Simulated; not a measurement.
# PbRb2Cl6, B3LYP5: a self-consistent calculation at fixed positions

Program: an electronic-structure code (development build), plane waves with its own PAW datasets. The cell is strained, with displaced atoms. It was generated, and needn't be a real material.

## Input

Lengths are in Å, energies in eV and positions fractional. Keys for the starting density, mixing and convergence are left out.

```yaml
crystal:
  lattice:
    - [0.007061, 5.12839, 5.086895]
    - [5.154801, -0.017141, 5.111096]
    - [5.132983, 5.130773, 0.004678]
  atoms:
    - { symbol: Pb, position: [0.016159, 0.046962, 0.946516] }
    - { symbol: Rb, position: [0.261504, 0.254262, 0.228818] }
    - { symbol: Rb, position: [0.771076, 0.775212, 0.675879] }
    - { symbol: Cl, position: [0.758422, 0.26495, 0.219592] }
    - { symbol: Cl, position: [0.23878, 0.749981, 0.247933] }
    - { symbol: Cl, position: [0.228386, 0.777109, 0.730288] }
    - { symbol: Cl, position: [0.767441, 0.270991, 0.753541] }
    - { symbol: Cl, position: [0.269629, 0.210206, 0.706241] }
    - { symbol: Cl, position: [0.772986, 0.697136, 0.276318] }
kpoints:
  mp_grid: { grid: [2, 2, 2], shift: [0, 0, 0] }
magnetization:
  spin_polarized: false
scf:
  occupations: { method: fermi_dirac, width: 0.0331 }
hamiltonian:
  pseudopotentials: { kind: paw }
  xc: b3lyp5
basis:
  ecutwfc: 420
```

## Result

The hybrid ran on the mesh above. Its free energy and density were then corrected to a 3×3×3 mesh, by adding the change that a BLYP run showed between the two meshes.

- Free energy: -24971.1514 eV per cell, -2774.5724 eV per atom (its zero depends on the PAW datasets)
- Valence electrons: 74
- k-points at the start of the run: 8
- Spin: not polarised

Electrons near each atom are the smooth valence density's integral over a sphere (radii in Å: Pb 1.40, Rb 1.40, Cl 1.28). The spheres may overlap, only waves up to 11 Å⁻¹ are summed, and the values aren't ionic charges.

| Atom | Electrons |
|---|---|
| Pb 1 | 12.24 |
| Rb 2 | 7.43 |
| Rb 3 | 7.44 |
| Cl 4 | 6.20 |
| Cl 5 | 6.17 |
| Cl 6 | 6.22 |
| Cl 7 | 6.31 |
| Cl 8 | 6.41 |
| Cl 9 | 6.17 |

Long-wave Fourier components of the smooth valence density, as the integral over the cell of the density times exp(-iG·r), in electrons:

| h k l | d, Å | Re | Im |
|---|---|---|---|
| 0 1 0 | 5.942 | 11.0 | -3.19 |
| 1 1 1 | 5.916 | 16.3 | -0.19 |
| 0 0 1 | 5.909 | 6.51 | 2.70 |
| 1 0 0 | 5.905 | 14.1 | -1.09 |
| 0 1 1 | 5.140 | 8.29 | 0.42 |
| 1 0 1 | 5.138 | 8.42 | 1.54 |
| 1 1 0 | 5.097 | 8.13 | -5.33 |
| 1 -1 0 | 3.639 | 9.36 | -3.98 |
| 1 2 1 | 3.629 | 10.4 | -7.93 |
| 1 1 2 | 3.629 | 8.10 | 7.24 |
| 0 1 -1 | 3.625 | 7.43 | -13.0 |
| 2 1 1 | 3.612 | 10.4 | -0.18 |
| 1 0 -1 | 3.609 | 8.57 | -5.11 |
| 0 2 1 | 3.106 | 6.57 | -1.03 |

This state isn't known to be the ground state.
